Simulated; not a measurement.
# Ba2Ti2O6, PBE +U: a self-consistent calculation at fixed positions

Program: an electronic-structure code (development build), plane waves with its own PAW datasets. The cell matches entry 9014179 of the Crystallography Open Database, at 1.044 times its volume per atom.

## Input

Lengths are in Å, energies in eV and positions fractional. Keys for the starting density, mixing and convergence are left out.

```yaml
crystal:
  lattice:
    - [4.07511306, 4.06417567, 0.0]
    - [0.0218545, 4.07507248, 4.06415538]
    - [4.07511306, 0.01089681, 4.06415538]
  atoms:
    - { symbol: Ba, position: [0.0, 0.0, 0.0] }
    - { symbol: Ba, position: [0.5, 0.5, 0.5] }
    - { symbol: Ti, position: [0.2432, 0.2432, 0.2432] }
    - { symbol: Ti, position: [0.7432, 0.7432, 0.7432] }
    - { symbol: O, position: [0.00025, 0.50905, 0.50905] }
    - { symbol: O, position: [0.50025, 0.00905, 0.00905] }
    - { symbol: O, position: [0.00905, 0.50025, 0.00905] }
    - { symbol: O, position: [0.50905, 0.00025, 0.50905] }
    - { symbol: O, position: [0.00905, 0.00905, 0.50025] }
    - { symbol: O, position: [0.50905, 0.50905, 0.00025] }
kpoints:
  mp_grid: { grid: [4, 4, 4], shift: [0.0, 0.0, 0.0] }
magnetization:
  spin_polarized: true
scf:
  occupations: { method: fermi_dirac }
hamiltonian:
  pseudopotentials: { kind: paw }
  xc: pbe
  hubbard:
    projectors: all-electron-ortho-atomic
    sites: [{ species: Ti, l: d, u: 4.69, j: 0.86 }]
basis:
  ecutwfc: 420
```

## Result

- Free energy: -20312.5252 eV per cell, -2031.2525 eV per atom (its zero depends on the PAW datasets)
- Energy extrapolated to zero smearing: -20312.5252 eV per cell
- Valence electrons: 80
- k-points at the start of the run: 13
- Spin: collinear, with every site's spin moment under 0.01 μB

Electrons near each atom are the smooth valence density's integral over a sphere (radii in Å: Ba 1.40, Ti 1.40, O 0.95). The spheres may overlap, only waves up to 11 Å⁻¹ are summed, and the values aren't ionic charges.

| Atom | Electrons |
|---|---|
| Ba 1 | 7.42 |
| Ba 2 | 7.42 |
| Ti 3 | 11.59 |
| Ti 4 | 11.59 |
| O 5 | 5.71 |
| O 6 | 5.71 |
| O 7 | 5.71 |
| O 8 | 5.71 |
| O 9 | 5.71 |
| O 10 | 5.71 |

Long-wave Fourier components of the smooth valence density, as its integral over the cell times exp(-iG·r), in electrons:

| h k l | d, Å | Re | Im |
|---|---|---|---|
| 1 0 1 | 4.064 | -16.9 | -1.48 |
| 0 1 1 | 4.064 | -16.9 | -1.48 |
| 1 1 0 | 4.064 | -16.9 | -1.48 |
| 1 1 2 | 2.878 | 11.2 | 4.44 |
| 1 2 1 | 2.878 | 11.2 | 4.44 |
| 2 1 1 | 2.878 | 11.2 | 4.44 |
| 0 1 -1 | 2.870 | 11.2 | 0.00 |
| 1 0 -1 | 2.870 | 11.2 | 0.00 |
| 1 -1 0 | 2.870 | 11.2 | 0.00 |
| 2 2 2 | 2.353 | 14.4 | -8.13 |
| 0 0 2 | 2.344 | 14.5 | -2.72 |
| 0 2 0 | 2.344 | 14.5 | -2.72 |
| 2 0 0 | 2.344 | 14.5 | -2.72 |
| 2 0 2 | 2.032 | 30.0 | -1.25 |

This state isn't known to be the ground state.
